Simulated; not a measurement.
# Sn2Ni4Cu2, r2SCAN: a self-consistent calculation at fixed positions

Program: an electronic-structure code (development build), plane waves with its own PAW datasets. The cell is strained, with displaced atoms. It was generated, and needn't be a real material.

## Input

Lengths are in Å, energies in eV and positions fractional. Keys for the starting density, mixing and convergence are left out.

```yaml
crystal:
  lattice:
    - [-3.011347, 0.002618, 3.008898]
    - [3.01316, -0.007144, 3.010712]
    - [-0.009762, 6.025086, -0.004526]
  atoms:
    - { symbol: Sn, position: [0.972504, 0.979206, 0.500989] }
    - { symbol: Sn, position: [0.518704, 0.53014, 0.994874] }
    - { symbol: Ni, position: [0.985636, 0.465959, 0.240917] }
    - { symbol: Ni, position: [0.47447, 0.01172, 0.75244] }
    - { symbol: Ni, position: [0.013222, 0.51553, 0.769838] }
    - { symbol: Ni, position: [0.489853, 0.996307, 0.234809] }
    - { symbol: Cu, position: [0.96671, 0.017481, 0.000451] }
    - { symbol: Cu, position: [0.532023, 0.487145, 0.516324] }
kpoints:
  mp_grid: { grid: [4, 4, 3], shift: [0.0, 0.5, 0.5] }
magnetization:
  spin_polarized: false
scf:
  occupations: { method: methfessel_paxton, width: 0.03 }
  lower_state_search: "off"
hamiltonian:
  pseudopotentials: { kind: paw }
  xc: r2scan
basis:
  ecutwfc: 500
```

## Result

- Free energy: -48721.1935 eV per cell, -6090.1492 eV per atom (its zero depends on the PAW datasets)
- Energy extrapolated to zero smearing: -48721.1937 eV per cell
- Valence electrons: 138
- k-points at the start of the run: 24
- Spin: not polarised

Electrons near each atom are the smooth valence density's integral over a sphere (radii in Å: Sn 1.40, Ni 1.38, Cu 1.40). The spheres may overlap, only waves up to 11 Å⁻¹ are summed, and the values aren't ionic charges.

| Atom | Electrons |
|---|---|
| Sn 1 | 12.48 |
| Sn 2 | 12.60 |
| Ni 3 | 17.73 |
| Ni 4 | 17.81 |
| Ni 5 | 17.82 |
| Ni 6 | 17.74 |
| Cu 7 | 18.78 |
| Cu 8 | 18.63 |

Long-wave Fourier components of the smooth valence density, as the integral over the cell of the density times exp(-iG·r), in electrons:

| h k l | d, Å | Re | Im |
|---|---|---|---|
| 0 0 1 | 6.025 | 4.97 | 2.19 |
| 0 1 0 | 4.260 | 0.43 | -2.40 |
| 1 0 0 | 4.257 | 0.01 | 6.37 |
| 0 1 -1 | 3.484 | 14.7 | 2.10 |
| 1 0 1 | 3.479 | 16.8 | -2.39 |
| 1 0 -1 | 3.475 | 9.61 | 1.25 |
| 0 1 1 | 3.473 | 8.67 | -1.91 |
| 0 0 2 | 3.013 | -8.73 | -3.02 |
| 1 -1 0 | 3.012 | -10.0 | -0.79 |
| 1 1 0 | 3.010 | -9.16 | -4.38 |
| 1 -1 1 | 2.698 | 0.80 | 10.3 |
| 1 1 -1 | 2.694 | 2.35 | -2.74 |
| 1 1 1 | 2.691 | -9.59 | -0.19 |
| 1 -1 -1 | 2.691 | -8.54 | 6.52 |

This state isn't known to be the ground state. Spin polarisation was switched off, and a magnetic state may lie much lower.
